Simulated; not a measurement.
# Ge, r2SCAN: a self-consistent calculation at fixed positions

Program: an electronic-structure code (development build), plane waves with its own PAW datasets. The system is an isolated atom, molecule or cluster in a periodic box.

## Input

Lengths are in Å, energies in eV and positions fractional. Keys for the starting density, mixing and convergence are left out.

```yaml
crystal:
  lattice:
    - [8.491879, 0.0, 0.0]
    - [0.0, 8.489796, 0.0]
    - [0.0, 0.0, 8.275383]
  atoms:
    - { symbol: Ge, position: [0.527918, 0.921886, 0.137367] }
kpoints:
  mp_grid: { grid: [1, 1, 1], shift: [0.0, 0.0, 0.0] }
magnetization:
  spin_polarized: false
scf:
  occupations: { method: fermi_dirac }
  lower_state_search: "off"
hamiltonian:
  pseudopotentials: { kind: paw }
  xc: r2scan
basis:
  ecutwfc: 500
```

## Result

- Free energy: -4298.1649 eV per cell, -4298.1649 eV per atom (its zero depends on the PAW datasets)
- Energy extrapolated to zero smearing: -4297.9740 eV per cell
- Valence electrons: 14
- k-points at the start of the run: 1
- Spin: not polarised

Electrons near each atom are the smooth valence density's integral over a sphere (radii in Å: Ge 1.40). The spheres may overlap, only waves up to 11 Å⁻¹ are summed, and the values aren't ionic charges.

| Atom | Electrons |
|---|---|
| Ge 1 | 12.31 |

Long-wave Fourier components of the smooth valence density, as its integral over the cell times exp(-iG·r), in electrons:

| h k l | d, Å | Re | Im |
|---|---|---|---|
| 1 0 0 | 8.492 | -12.9 | 2.29 |
| 0 1 0 | 8.490 | 11.6 | 6.19 |
| 0 0 1 | 8.275 | 8.51 | -9.95 |
| 1 1 0 | 6.004 | -11.8 | -3.85 |
| 1 -1 0 | 6.004 | -9.75 | 7.66 |
| 1 0 1 | 5.927 | -6.27 | 10.7 |
| 1 0 -1 | 5.927 | -9.56 | -7.85 |
| 0 1 1 | 5.926 | 11.5 | -4.50 |
| 0 1 -1 | 5.926 | 2.66 | 12.1 |
| 1 1 1 | 4.860 | -10.0 | 6.11 |
| 1 1 -1 | 4.860 | -4.49 | -10.8 |
| 1 -1 1 | 4.860 | -0.49 | 11.7 |
| 1 -1 -1 | 4.860 | -11.5 | -2.30 |
| 2 0 0 | 4.246 | 10.5 | -3.85 |

This state isn't known to be the ground state.
